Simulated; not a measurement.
# NbN, a composed functional: a self-consistent calculation at fixed positions

Program: an electronic-structure code (development build), plane waves with its own PAW datasets. The cell matches entry 1011319 of the Crystallography Open Database, at 1.026 times its volume per atom.

## Input

Lengths are in Å, energies in eV and positions fractional. Keys for the starting density, mixing and convergence are left out.

```yaml
crystal:
  lattice:
    - [0.0, 2.22409035, 2.22409035]
    - [2.22409035, 0.0, 2.22409035]
    - [2.22409035, 2.22409035, 0.0]
  atoms:
    - { symbol: Nb, position: [0.0, 0.0, 0.0], spin: 1.0 }
    - { symbol: "N", position: [0.5, 0.5, 0.5], spin: 0.0 }
kpoints:
  mp_grid: { grid: [7, 7, 7], shift: [0, 0, 0] }
magnetization:
  spin_polarized: true
scf:
  occupations: { method: gaussian, width: 0.0844 }
hamiltonian:
  pseudopotentials: { kind: paw }
  xc:
    exchange: pbe
    correlation: pbe
    exx: { coeff: 0.486, omega: 0.129 }
basis:
  ecutwfc: 420
```

## Result

- Free energy: -4942.0131 eV per cell, -2471.0065 eV per atom (its zero depends on the PAW datasets)
- Energy extrapolated to zero smearing: -4942.0130 eV per cell
- Valence electrons: 18
- k-points at the start of the run: 20
- Spin: collinear
- Total spin moment of the cell: about 0.0 μB

Electrons near each atom are the smooth valence density's integral over a sphere (radii in Å: Nb 1.40, N 1.02). The spheres may overlap, only waves up to 11 Å⁻¹ are summed, and the values aren't ionic charges. The spin moments are the program's own, from other spheres that don't overlap.

| Atom | Electrons | Spin moment, μB |
|---|---|---|
| Nb 1 | 11.53 | 0.02 |
| N 2 | 5.09 | 0.00 |

Long-wave Fourier components of the smooth valence density, as its integral over the cell times exp(-iG·r), in electrons:

| h k l | d, Å | Re | Im |
|---|---|---|---|
| 0 0 1 | 2.568 | 2.55 | 0.00 |
| 0 1 0 | 2.568 | 2.55 | 0.00 |
| 1 0 0 | 2.568 | 2.56 | 0.00 |
| 1 1 1 | 2.568 | 2.56 | 0.00 |
| 0 1 1 | 2.224 | 6.88 | 0.00 |
| 1 0 1 | 2.224 | 6.87 | 0.00 |
| 1 1 0 | 2.224 | 6.87 | 0.00 |
| 1 2 1 | 1.573 | 3.24 | 0.00 |
| 2 1 1 | 1.573 | 3.24 | 0.00 |
| 0 1 -1 | 1.573 | 3.22 | 0.00 |
| 1 0 -1 | 1.573 | 3.24 | 0.00 |
| 1 1 2 | 1.573 | 3.24 | 0.00 |
| 1 -1 0 | 1.573 | 3.24 | 0.00 |
| 1 1 -1 | 1.341 | 0.49 | 0.00 |

This state isn't known to be the ground state.
